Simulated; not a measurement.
# F8Lu2W2, a composed functional: a self-consistent calculation at fixed positions

Program: an electronic-structure code (development build), plane waves with its own PAW datasets. The cell is a known structure type with other elements put in, at an estimated volume. It was generated, and needn't be a real material.

## Input

Lengths are in Å, energies in eV and positions fractional. Keys for the starting density, mixing and convergence are left out.

```yaml
crystal:
  lattice:
    - [-3.777465, 3.777465, 3.335593]
    - [3.777465, -3.777465, 3.335593]
    - [3.777465, 3.777465, -3.335593]
  atoms:
    - { symbol: F, position: [0.54, 0.35, 0.19] }
    - { symbol: F, position: [0.1, 0.41, 0.31] }
    - { symbol: F, position: [0.16, 0.35, 0.81] }
    - { symbol: F, position: [0.1, 0.79, 0.69] }
    - { symbol: F, position: [0.21, 0.9, 0.31] }
    - { symbol: F, position: [0.65, 0.46, 0.81] }
    - { symbol: F, position: [0.59, 0.9, 0.69] }
    - { symbol: F, position: [0.65, 0.84, 0.19] }
    - { symbol: Lu, position: [0.0, 0.0, 0.0] }
    - { symbol: Lu, position: [0.75, 0.25, 0.5] }
    - { symbol: W, position: [0.5, 0.5, 0.0] }
    - { symbol: W, position: [0.25, 0.75, 0.5] }
kpoints:
  mp_grid: { grid: [4, 4, 4], shift: [0.0, 0.0, 0.0] }
magnetization:
  spin_polarized: false
scf:
  occupations: { method: fermi_dirac }
  lower_state_search: "off"
hamiltonian:
  pseudopotentials: { kind: paw }
  xc: { exchange: r2scan, correlation: pbesol }
basis:
  ecutwfc: 500
```

## Result

- Free energy: -56807.5871 eV per cell, -4733.9656 eV per atom (its zero depends on the PAW datasets)
- Energy extrapolated to zero smearing: -56807.4447 eV per cell
- Valence electrons: 134
- k-points at the start of the run: 13
- Spin: not polarised

Electrons near each atom are the smooth valence density's integral over a sphere (radii in Å: F 0.96, Lu 1.40, W 1.40). The spheres may overlap, only waves up to 11 Å⁻¹ are summed, and the values aren't ionic charges.

| Atom | Electrons |
|---|---|
| F 1 | 6.92 |
| F 2 | 6.92 |
| F 3 | 6.92 |
| F 4 | 6.92 |
| F 5 | 6.92 |
| F 6 | 6.92 |
| F 7 | 6.92 |
| F 8 | 6.92 |
| Lu 9 | 22.71 |
| Lu 10 | 22.71 |
| W 11 | 14.72 |
| W 12 | 14.72 |

Long-wave Fourier components of the smooth valence density, as its integral over the cell times exp(-iG·r), in electrons:

| h k l | d, Å | Re | Im |
|---|---|---|---|
| 0 1 0 | 5.001 | 6.66 | -6.66 |
| 0 1 -1 | 5.001 | 6.66 | 6.66 |
| 1 0 0 | 5.001 | 6.66 | 6.66 |
| 1 0 -1 | 5.001 | 6.66 | -6.66 |
| 1 -1 1 | 3.777 | 63.0 | 0.00 |
| 1 -1 -1 | 3.777 | 63.0 | 0.00 |
| 0 1 1 | 3.014 | 2.39 | 2.39 |
| 0 1 -2 | 3.014 | 2.39 | -2.39 |
| 1 0 1 | 3.014 | 2.39 | -2.39 |
| 1 0 -2 | 3.014 | 2.39 | 2.39 |
| 1 -2 1 | 3.014 | 2.39 | 2.39 |
| 2 -1 0 | 3.014 | 2.39 | -2.39 |
| 2 -1 -1 | 3.014 | 2.39 | 2.39 |
| 1 -2 0 | 3.014 | 2.39 | -2.39 |

This state isn't known to be the ground state.
